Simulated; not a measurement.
# SiLa2I2, a composed functional +U: a self-consistent calculation at fixed positions

Program: an electronic-structure code (development build), plane waves with its own PAW datasets. The cell is a known structure type with other elements put in, then strained and with its atoms displaced. It was generated, and needn't be a real material.

## Input

Lengths are in Å, energies in eV and positions fractional. Keys for the starting density, mixing and convergence are left out.

```yaml
crystal:
  lattice:
    - [2.226785, 3.879145, -0.025608]
    - [-2.244976, 3.889648, -0.008645]
    - [-2.280184, 1.251929, 10.899233]
  atoms:
    - { symbol: Si, position: [0.064636, 0.976142, 0.012368] }
    - { symbol: La, position: [0.407265, 0.24541, 0.131989] }
    - { symbol: La, position: [0.564987, 0.830687, 0.84486] }
    - { symbol: I, position: [0.850297, 0.468199, 0.340767] }
    - { symbol: I, position: [0.218495, 0.55819, 0.658962] }
kpoints:
  mp_grid: { grid: [5, 5, 2], shift: [0.0, 0.5, 0.0] }
magnetization:
  spin_polarized: false
scf:
  occupations: { method: methfessel_paxton, width: 0.0191 }
  lower_state_search: "off"
hamiltonian:
  pseudopotentials: { kind: paw }
  xc: { exchange: { b88: 0.87, rpw86: 0.13 }, correlation: pbe }
  hubbard:
    projectors: all-electron-ortho-atomic
    sites: [{ species: La, l: d, u_eff: 3.73 }]
basis:
  ecutwfc: 420
```

## Result

- Free energy: -28274.9110 eV per cell, -5654.9822 eV per atom (its zero depends on the PAW datasets)
- Energy extrapolated to zero smearing: -28274.9110 eV per cell
- Valence electrons: 60
- k-points at the start of the run: 26
- Spin: not polarised

Electrons near each atom are the smooth valence density's integral over a sphere (radii in Å: Si 1.40, La 1.40, I 1.40). The spheres may overlap, only waves up to 11 Å⁻¹ are summed, and the values aren't ionic charges.

| Atom | Electrons |
|---|---|
| Si 1 | 3.55 |
| La 2 | 8.17 |
| La 3 | 8.13 |
| I 4 | 15.15 |
| I 5 | 15.18 |

Eigenvalues of the Hubbard occupation matrices (for one spin):

- La 2 5d: 0.11 0.11 0.13 0.25 0.27
- La 3 5d: 0.08 0.11 0.12 0.24 0.28

Long-wave Fourier components of the smooth valence density, as its integral over the cell times exp(-iG·r), in electrons:

| h k l | d, Å | Re | Im |
|---|---|---|---|
| 0 0 1 | 10.896 | -1.54 | 0.52 |
| 0 0 2 | 5.448 | -12.3 | -0.90 |
| 1 1 0 | 3.861 | -8.74 | 1.56 |
| 0 1 1 | 3.857 | 2.47 | 0.73 |
| 1 0 0 | 3.836 | 1.68 | -3.83 |
| 0 1 0 | 3.776 | -18.2 | 1.56 |
| 1 0 -1 | 3.773 | -23.2 | 4.38 |
| 1 1 1 | 3.772 | -14.2 | 4.60 |
| 0 0 3 | 3.632 | 15.9 | -2.46 |
| 1 1 -1 | 3.520 | 11.8 | -4.25 |
| 0 1 2 | 3.510 | 6.74 | -0.27 |
| 1 0 1 | 3.481 | 4.90 | -5.03 |
| 1 0 -2 | 3.345 | 22.1 | -4.00 |
| 0 1 -1 | 3.336 | 26.3 | -3.63 |

This state isn't known to be the ground state.
